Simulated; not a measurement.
# Ho2F2O8, a composed functional: a self-consistent calculation at fixed positions

Program: an electronic-structure code (development build), plane waves with its own PAW datasets. The cell is a known structure type with other elements put in, at an estimated volume. It was generated, and needn't be a real material.

## Input

Lengths are in Å, energies in eV and positions fractional. Keys for the starting density, mixing and convergence are left out.

```yaml
crystal:
  lattice:
    - [-3.383115, 3.383115, 2.960207]
    - [3.383115, -3.383115, 2.960207]
    - [3.383115, 3.383115, -2.960207]
  atoms:
    - { symbol: Ho, position: [0.875, 0.125, 0.75] }
    - { symbol: Ho, position: [0.125, 0.875, 0.25] }
    - { symbol: F, position: [0.625, 0.375, 0.25] }
    - { symbol: F, position: [0.375, 0.625, 0.75] }
    - { symbol: O, position: [0.2922, 0.2165, 0.0757] }
    - { symbol: O, position: [0.2165, 0.6408, 0.9243] }
    - { symbol: O, position: [0.6408, 0.2165, 0.4243] }
    - { symbol: O, position: [0.2165, 0.2922, 0.5757] }
    - { symbol: O, position: [0.7078, 0.7835, 0.9243] }
    - { symbol: O, position: [0.7835, 0.7078, 0.4243] }
    - { symbol: O, position: [0.3592, 0.7835, 0.5757] }
    - { symbol: O, position: [0.7835, 0.3592, 0.0757] }
kpoints:
  mp_grid: { grid: [4, 4, 4], shift: [0.0, 0.0, 0.0] }
magnetization:
  spin_polarized: false
scf:
  occupations: { method: fermi_dirac, width: 0.0508 }
  lower_state_search: standard
hamiltonian:
  pseudopotentials: { kind: paw }
  xc: { exchange: r2scan, correlation: pbe }
basis:
  ecutwfc: 500
```

## Result

- Free energy: -28787.8468 eV per cell, -2398.9872 eV per atom (its zero depends on the PAW datasets)
- Energy extrapolated to zero smearing: -28787.7040 eV per cell
- Valence electrons: 104
- k-points at the start of the run: 36 (the crystal's symmetry wasn't imposed)
- Spin: not polarised

Electrons near each atom are the smooth valence density's integral over a sphere (radii in Å: Ho 1.40, F 0.96, O 0.95). The spheres may overlap, only waves up to 11 Å⁻¹ are summed, and the values aren't ionic charges.

| Atom | Electrons |
|---|---|
| Ho 1 | 18.95 |
| Ho 2 | 18.95 |
| F 3 | 6.88 |
| F 4 | 6.88 |
| O 5 | 5.63 |
| O 6 | 5.63 |
| O 7 | 5.63 |
| O 8 | 5.63 |
| O 9 | 5.63 |
| O 10 | 5.63 |
| O 11 | 5.63 |
| O 12 | 5.63 |

Long-wave Fourier components of the smooth valence density, as its integral over the cell times exp(-iG·r), in electrons:

| h k l | d, Å | Re | Im |
|---|---|---|---|
| 0 1 0 | 4.456 | 10.1 | 0.00 |
| 0 1 -1 | 4.456 | -10.1 | 0.00 |
| 1 0 0 | 4.456 | 10.1 | 0.00 |
| 1 0 -1 | 4.456 | 10.1 | 0.00 |
| 1 -1 1 | 3.383 | -47.1 | 0.00 |
| 1 -1 -1 | 3.383 | 47.1 | 0.00 |
| 0 1 1 | 2.694 | 1.96 | 0.02 |
| 0 1 -2 | 2.694 | -1.96 | -0.02 |
| 1 0 1 | 2.694 | -1.96 | -0.02 |
| 1 0 -2 | 2.694 | -1.96 | -0.02 |
| 1 -2 0 | 2.694 | -1.96 | 0.02 |
| 1 -2 1 | 2.694 | -1.96 | 0.02 |
| 2 -1 0 | 2.694 | -1.96 | -0.02 |
| 2 -1 -1 | 2.694 | 1.96 | 0.02 |

This state isn't known to be the ground state.
